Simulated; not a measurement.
# KAuSn3, a composed functional: a self-consistent calculation at fixed positions

Program: an electronic-structure code (development build), plane waves with its own PAW datasets. The cell is a known structure type with other elements put in, at an estimated volume. It was generated, and needn't be a real material.

## Input

Lengths are in Å, energies in eV and positions fractional. Keys for the starting density, mixing and convergence are left out.

```yaml
crystal:
  lattice:
    - [0.0, 4.942241, 0.0]
    - [4.942241, 0.0, 0.0]
    - [2.471121, 2.471121, -5.494033]
  atoms:
    - { symbol: K, position: [0.0, 0.0, 0.0] }
    - { symbol: Au, position: [0.35808, 0.35808, 0.28384] }
    - { symbol: Sn, position: [0.60039, 0.60039, 0.79922] }
    - { symbol: Sn, position: [0.24971, 0.74971, 0.50058] }
    - { symbol: Sn, position: [0.74971, 0.24971, 0.50058] }
kpoints:
  mp_grid: { grid: [4, 4, 4], shift: [0.0, 0.0, 0.5] }
magnetization:
  spin_polarized: false
scf:
  occupations: { method: gaussian, width: 0.1018 }
  lower_state_search: "off"
hamiltonian:
  pseudopotentials: { kind: paw }
  xc:
    exchange: { pbe: { weight: 1.0, kappa: 0.695, mu: 0.2154 } }
    correlation: lyp
basis:
  ecutwfc: 420
```

## Result

- Free energy: -32705.7099 eV per cell, -6541.1420 eV per atom (its zero depends on the PAW datasets)
- Energy extrapolated to zero smearing: -32705.7058 eV per cell
- Valence electrons: 70
- k-points at the start of the run: 11
- Spin: not polarised

Electrons near each atom are the smooth valence density's integral over a sphere (radii in Å: K 1.40, Au 1.40, Sn 1.40). The spheres may overlap, only waves up to 11 Å⁻¹ are summed, and the values aren't ionic charges.

| Atom | Electrons |
|---|---|
| K 1 | 7.86 |
| Au 2 | 17.99 |
| Sn 3 | 12.36 |
| Sn 4 | 12.31 |
| Sn 5 | 12.31 |

Long-wave Fourier components of the smooth valence density, as its integral over the cell times exp(-iG·r), in electrons:

| h k l | d, Å | Re | Im |
|---|---|---|---|
| 0 0 1 | 5.494 | -15.8 | -4.80 |
| 0 1 0 | 4.507 | -11.6 | -5.51 |
| 0 1 1 | 4.507 | -11.6 | 5.51 |
| 1 0 0 | 4.507 | -11.6 | -5.51 |
| 1 0 1 | 4.507 | -11.6 | 5.51 |
| 1 1 1 | 3.495 | 9.63 | 0.00 |
| 1 -1 0 | 3.495 | 9.63 | 0.00 |
| 1 1 0 | 2.949 | 21.0 | 3.66 |
| 1 1 2 | 2.949 | 21.0 | -3.66 |
| 1 -1 1 | 2.949 | 21.0 | -3.66 |
| 1 -1 -1 | 2.949 | 21.0 | 3.66 |
| 0 1 2 | 2.943 | 17.8 | -2.45 |
| 0 1 -1 | 2.943 | 17.8 | 2.45 |
| 1 0 2 | 2.943 | 17.8 | -2.45 |

This state isn't known to be the ground state.
